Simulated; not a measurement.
# PbO8Cu6, PBE +U: a self-consistent calculation at fixed positions

Program: an electronic-structure code (development build), plane waves with its own PAW datasets. The cell matches entry 2102005 of the Crystallography Open Database, at 0.985 times its volume per atom.

## Input

Lengths are in Å, energies in eV and positions fractional. Keys for the starting density, mixing and convergence are left out.

```yaml
crystal:
  lattice:
    - [0.0, 4.29039799, 4.29039799]
    - [4.29039799, 0.0, 4.29039799]
    - [4.29039799, 4.29039799, 0.0]
  atoms:
    - { symbol: Pb, position: [0.0, 0.0, 0.0] }
    - { symbol: O, position: [0.748, 0.252, 0.252] }
    - { symbol: O, position: [0.252, 0.748, 0.252] }
    - { symbol: O, position: [0.252, 0.748, 0.748] }
    - { symbol: O, position: [0.748, 0.252, 0.748] }
    - { symbol: O, position: [0.252, 0.252, 0.748] }
    - { symbol: O, position: [0.748, 0.748, 0.252] }
    - { symbol: O, position: [0.25, 0.25, 0.25] }
    - { symbol: O, position: [0.75, 0.75, 0.75] }
    - { symbol: Cu, position: [0.5, 0.0, 0.0] }
    - { symbol: Cu, position: [0.5, 0.0, 0.5] }
    - { symbol: Cu, position: [0.0, 0.5, 0.5] }
    - { symbol: Cu, position: [0.0, 0.5, 0.0] }
    - { symbol: Cu, position: [0.5, 0.5, 0.0] }
    - { symbol: Cu, position: [0.0, 0.0, 0.5] }
kpoints:
  mp_grid: { grid: [4, 4, 4], shift: [0.0, 0.0, 0.0] }
magnetization:
  spin_polarized: true
scf:
  occupations: { method: fermi_dirac }
hamiltonian:
  pseudopotentials: { kind: paw }
  xc: pbe
  hubbard:
    projectors: all-electron-ortho-atomic
    sites: [{ species: Cu, l: d, u_eff: 5.23 }]
basis:
  ecutwfc: 420
```

## Result

- Free energy: -56176.0860 eV per cell, -3745.0724 eV per atom (its zero depends on the PAW datasets)
- Energy extrapolated to zero smearing: -56175.9507 eV per cell
- Valence electrons: 176
- k-points at the start of the run: 8
- Spin: collinear, with every site's spin moment under 0.01 μB

Electrons near each atom are the smooth valence density's integral over a sphere (radii in Å: Pb 1.40, O 0.95, Cu 1.40). The spheres may overlap, only waves up to 11 Å⁻¹ are summed, and the values aren't ionic charges.

| Atom | Electrons |
|---|---|
| Pb 1 | 12.45 |
| O 2 | 5.61 |
| O 3 | 5.61 |
| O 4 | 5.61 |
| O 5 | 5.61 |
| O 6 | 5.61 |
| O 7 | 5.61 |
| O 8 | 5.58 |
| O 9 | 5.58 |
| Cu 10 | 18.68 |
| Cu 11 | 18.68 |
| Cu 12 | 18.68 |
| Cu 13 | 18.68 |
| Cu 14 | 18.68 |
| Cu 15 | 18.68 |

Long-wave Fourier components of the smooth valence density, as its integral over the cell times exp(-iG·r), in electrons:

| h k l | d, Å | Re | Im |
|---|---|---|---|
| 0 0 1 | 4.954 | 10.1 | 0.00 |
| 0 1 0 | 4.954 | 10.1 | 0.00 |
| 1 0 0 | 4.954 | 10.1 | 0.00 |
| 1 1 1 | 4.954 | 10.1 | 0.00 |
| 0 1 1 | 4.290 | -22.8 | 0.00 |
| 1 0 1 | 4.290 | -22.8 | 0.00 |
| 1 1 0 | 4.290 | -22.8 | 0.00 |
| 0 1 -1 | 3.034 | -21.6 | 0.00 |
| 1 0 -1 | 3.034 | -21.6 | 0.00 |
| 1 1 2 | 3.034 | -21.6 | 0.00 |
| 1 -1 0 | 3.034 | -21.6 | 0.00 |
| 1 2 1 | 3.034 | -21.6 | 0.00 |
| 2 1 1 | 3.034 | -21.6 | 0.00 |
| 0 1 2 | 2.587 | 6.40 | 0.00 |

This state isn't known to be the ground state.
